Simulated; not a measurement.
# O6Sb2MoFe, PBE: a self-consistent calculation at fixed positions

Program: an electronic-structure code (development build), plane waves with its own PAW datasets. The cell is a known structure type with other elements put in, at an estimated volume. It was generated, and needn't be a real material.

## Input

Lengths are in Å, energies in eV and positions fractional. Keys for the starting density, mixing and convergence are left out.

```yaml
crystal:
  lattice:
    - [0.0, 3.831516, 3.831516]
    - [3.831516, 0.0, 3.831516]
    - [3.831516, 3.831516, 0.0]
  atoms:
    - { symbol: O, position: [0.7386, 0.2614, 0.2614] }
    - { symbol: O, position: [0.2614, 0.7386, 0.2614] }
    - { symbol: O, position: [0.2614, 0.7386, 0.7386] }
    - { symbol: O, position: [0.7386, 0.2614, 0.7386] }
    - { symbol: O, position: [0.2614, 0.2614, 0.7386] }
    - { symbol: O, position: [0.7386, 0.7386, 0.2614] }
    - { symbol: Sb, position: [0.25, 0.25, 0.25] }
    - { symbol: Sb, position: [0.75, 0.75, 0.75] }
    - { symbol: Mo, position: [0.5, 0.5, 0.5] }
    - { symbol: Fe, position: [0.0, 0.0, 0.0] }
kpoints:
  mp_grid: { grid: [4, 4, 4], shift: [0.0, 0.0, 0.0] }
magnetization:
  spin_polarized: false
scf:
  occupations: { method: fermi_dirac }
  lower_state_search: "off"
hamiltonian:
  pseudopotentials: { kind: paw }
  xc: pbe
basis:
  ecutwfc: 420
```

## Result

- Free energy: -25802.9369 eV per cell, -2580.2937 eV per atom (its zero depends on the PAW datasets)
- Energy extrapolated to zero smearing: -25802.8305 eV per cell
- Valence electrons: 96
- k-points at the start of the run: 8
- Spin: not polarised

Electrons near each atom are the smooth valence density's integral over a sphere (radii in Å: O 0.95, Sb 1.40, Mo 1.40, Fe 1.40). The spheres may overlap, only waves up to 11 Å⁻¹ are summed, and the values aren't ionic charges.

| Atom | Electrons |
|---|---|
| O 1 | 5.76 |
| O 2 | 5.76 |
| O 3 | 5.76 |
| O 4 | 5.76 |
| O 5 | 5.76 |
| O 6 | 5.76 |
| Sb 7 | 12.70 |
| Sb 8 | 12.70 |
| Mo 9 | 14.98 |
| Fe 10 | 16.27 |

Long-wave Fourier components of the smooth valence density, as its integral over the cell times exp(-iG·r), in electrons:

| h k l | d, Å | Re | Im |
|---|---|---|---|
| 0 0 1 | 4.424 | 0.97 | 0.00 |
| 0 1 0 | 4.424 | 0.97 | 0.00 |
| 1 0 0 | 4.424 | 0.97 | 0.00 |
| 1 1 1 | 4.424 | 0.97 | 0.00 |
| 0 1 1 | 3.832 | 11.5 | 0.00 |
| 1 0 1 | 3.832 | 11.5 | 0.00 |
| 1 1 0 | 3.832 | 11.5 | 0.00 |
| 1 2 1 | 2.709 | 25.4 | 0.00 |
| 2 1 1 | 2.709 | 25.4 | 0.00 |
| 0 1 -1 | 2.709 | 25.4 | 0.00 |
| 1 0 -1 | 2.709 | 25.4 | 0.00 |
| 1 1 2 | 2.709 | 25.4 | 0.00 |
| 1 -1 0 | 2.709 | 25.4 | 0.00 |
| 0 1 2 | 2.311 | 4.55 | 0.00 |

This state isn't known to be the ground state.
